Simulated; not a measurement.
# O4C4H2Li2, r2SCAN: a self-consistent calculation at fixed positions

Program: an electronic-structure code (development build), plane waves with its own PAW datasets. The cell comes from a database entry, at a slightly scaled volume.

## Input

Lengths are in Å, energies in eV and positions fractional. Keys for the starting density, mixing and convergence are left out.

```yaml
crystal:
  lattice:
    - [3.315605, 0.0, 0.0]
    - [0.960803, 4.799644, 0.0]
    - [0.437646, 1.643514, 7.223256]
  atoms:
    - { symbol: O, position: [0.89721, 0.81525, 0.71909] }
    - { symbol: O, position: [0.10279, 0.18475, 0.28091] }
    - { symbol: O, position: [0.59625, 0.27147, 0.64509] }
    - { symbol: O, position: [0.40375, 0.72853, 0.35491] }
    - { symbol: C, position: [0.7996, 0.06094, 0.75257] }
    - { symbol: C, position: [0.2004, 0.93906, 0.24743] }
    - { symbol: C, position: [0.9194, 0.10644, 0.93227] }
    - { symbol: C, position: [0.0806, 0.89356, 0.06773] }
    - { symbol: H, position: [0.860289, 0.321404, 0.94742] }
    - { symbol: H, position: [0.139711, 0.678596, 0.05258] }
    - { symbol: Li, position: [0.4499, 0.6788, 0.6228] }
    - { symbol: Li, position: [0.5501, 0.3212, 0.3772] }
kpoints:
  mp_grid: { grid: [6, 4, 3], shift: [0.0, 0.5, 0.5] }
magnetization:
  spin_polarized: false
scf:
  occupations: { method: fermi_dirac, width: 0.0104 }
  lower_state_search: "off"
hamiltonian:
  pseudopotentials: { kind: paw }
  xc: r2scan
basis:
  ecutwfc: 500
```

## Result

- Free energy: -3726.1058 eV per cell, -310.5088 eV per atom (its zero depends on the PAW datasets)
- Energy extrapolated to zero smearing: -3726.1058 eV per cell
- Valence electrons: 48
- k-points at the start of the run: 36
- Spin: not polarised

Electrons near each atom are the smooth valence density's integral over a sphere (radii in Å: O 0.95, C 1.06, H 0.66, Li 1.40). The spheres may overlap, only waves up to 11 Å⁻¹ are summed, and the values aren't ionic charges.

| Atom | Electrons |
|---|---|
| O 1 | 6.02 |
| O 2 | 6.02 |
| O 3 | 6.03 |
| O 4 | 6.03 |
| C 5 | 5.68 |
| C 6 | 5.68 |
| C 7 | 4.72 |
| C 8 | 4.72 |
| H 9 | 0.91 |
| H 10 | 0.91 |
| Li 11 | 3.55 |
| Li 12 | 3.55 |

Long-wave Fourier components of the smooth valence density, as its integral over the cell times exp(-iG·r), in electrons:

| h k l | d, Å | Re | Im |
|---|---|---|---|
| 0 0 1 | 7.223 | -4.63 | 0.00 |
| 0 1 0 | 4.680 | 10.6 | 0.00 |
| 0 1 1 | 4.398 | 5.44 | 0.00 |
| 0 0 2 | 3.612 | -11.6 | 0.00 |
| 0 1 -1 | 3.582 | 4.91 | 0.00 |
| 1 0 0 | 3.251 | 2.82 | 0.00 |
| 0 1 2 | 3.226 | -4.08 | 0.00 |
| 1 0 1 | 2.981 | -3.41 | 0.00 |
| 1 0 -1 | 2.948 | 23.8 | 0.00 |
| 1 1 0 | 2.942 | 14.2 | 0.00 |
| 1 1 1 | 2.883 | -14.4 | 0.00 |
| 0 1 -2 | 2.594 | -4.80 | 0.00 |
| 1 1 -1 | 2.590 | 12.2 | 0.00 |
| 1 1 2 | 2.473 | 8.02 | 0.00 |

This state isn't known to be the ground state.
